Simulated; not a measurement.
# Ge2Fe2S5Cl, B3LYP5: a self-consistent calculation at fixed positions

Program: an electronic-structure code (development build), plane waves with its own PAW datasets. The cell is a crystal's, with a point defect. It was generated, and needn't be a real material.

## Input

Lengths are in Å, energies in eV and positions fractional. Keys for the starting density, mixing and convergence are left out.

```yaml
crystal:
  lattice:
    - [6.159732, -0.024109, -0.120703]
    - [-3.100745, 5.312638, 0.042441]
    - [-3.213983, 1.757128, 6.552918]
  atoms:
    - { symbol: Ge, position: [0.613975, 0.454759, 0.703362] }
    - { symbol: Fe, position: [0.778463, 0.153328, 0.462485] }
    - { symbol: Fe, position: [0.185844, 0.840696, 0.499033] }
    - { symbol: S, position: [0.549313, 0.077111, 0.736328] }
    - { symbol: S, position: [0.932318, 0.737025, 0.735587] }
    - { symbol: S, position: [0.260462, 0.455977, 0.702986] }
    - { symbol: Ge, position: [0.449644, 0.529862, 0.34173] }
    - { symbol: Cl, position: [0.398194, 0.925424, 0.233756] }
    - { symbol: S, position: [0.091391, 0.249973, 0.213724] }
    - { symbol: S, position: [0.758663, 0.560547, 0.250032] }
kpoints:
  mp_grid: { grid: [2, 2, 2], shift: [0, 0, 0] }
magnetization:
  spin_polarized: false
scf:
  occupations: { method: gaussian, width: 0.0194 }
hamiltonian:
  pseudopotentials: { kind: paw }
  xc: b3lyp5
basis:
  ecutwfc: 420
```

## Result

The hybrid ran on the mesh above. Its free energy and density were then corrected to a 4×4×3 mesh, by adding the change that a BLYP run showed between the two meshes.

- Free energy: -23175.0539 eV per cell, -2317.5054 eV per atom (its zero depends on the PAW datasets)
- Valence electrons: 97
- k-points at the start of the run: 8
- Spin: not polarised

Electrons near each atom are the smooth valence density's integral over a sphere (radii in Å: Ge 1.40, Fe 1.40, S 1.32, Cl 1.28). The spheres may overlap, only waves up to 11 Å⁻¹ are summed, and the values aren't ionic charges.

| Atom | Electrons |
|---|---|
| Ge 1 | 14.16 |
| Fe 2 | 15.15 |
| Fe 3 | 15.37 |
| S 4 | 5.49 |
| S 5 | 5.77 |
| S 6 | 5.37 |
| Ge 7 | 13.37 |
| Cl 8 | 6.26 |
| S 9 | 5.38 |
| S 10 | 5.36 |

Long-wave Fourier components of the smooth valence density, as its integral over the cell times exp(-iG·r), in electrons:

| h k l | d, Å | Re | Im |
|---|---|---|---|
| 0 0 1 | 6.495 | -40.0 | -3.01 |
| 1 -1 -1 | 5.193 | -6.32 | 1.98 |
| 0 1 0 | 5.123 | -7.72 | -0.09 |
| 1 0 0 | 5.071 | -13.1 | 2.49 |
| 1 0 -1 | 4.734 | 8.69 | -0.80 |
| 0 1 1 | 4.642 | -3.11 | -5.52 |
| 1 -1 0 | 4.625 | -3.53 | -7.85 |
| 1 -1 -2 | 3.655 | -9.39 | 4.39 |
| 0 1 -1 | 3.599 | -4.80 | 2.50 |
| 1 0 1 | 3.523 | -5.47 | -0.28 |
| 0 0 2 | 3.247 | -7.51 | 4.35 |
| 1 0 -2 | 3.198 | 18.5 | 0.00 |
| 0 1 2 | 3.129 | 23.3 | 1.99 |
| 1 -1 1 | 3.103 | 21.4 | 1.71 |

This state isn't known to be the ground state.
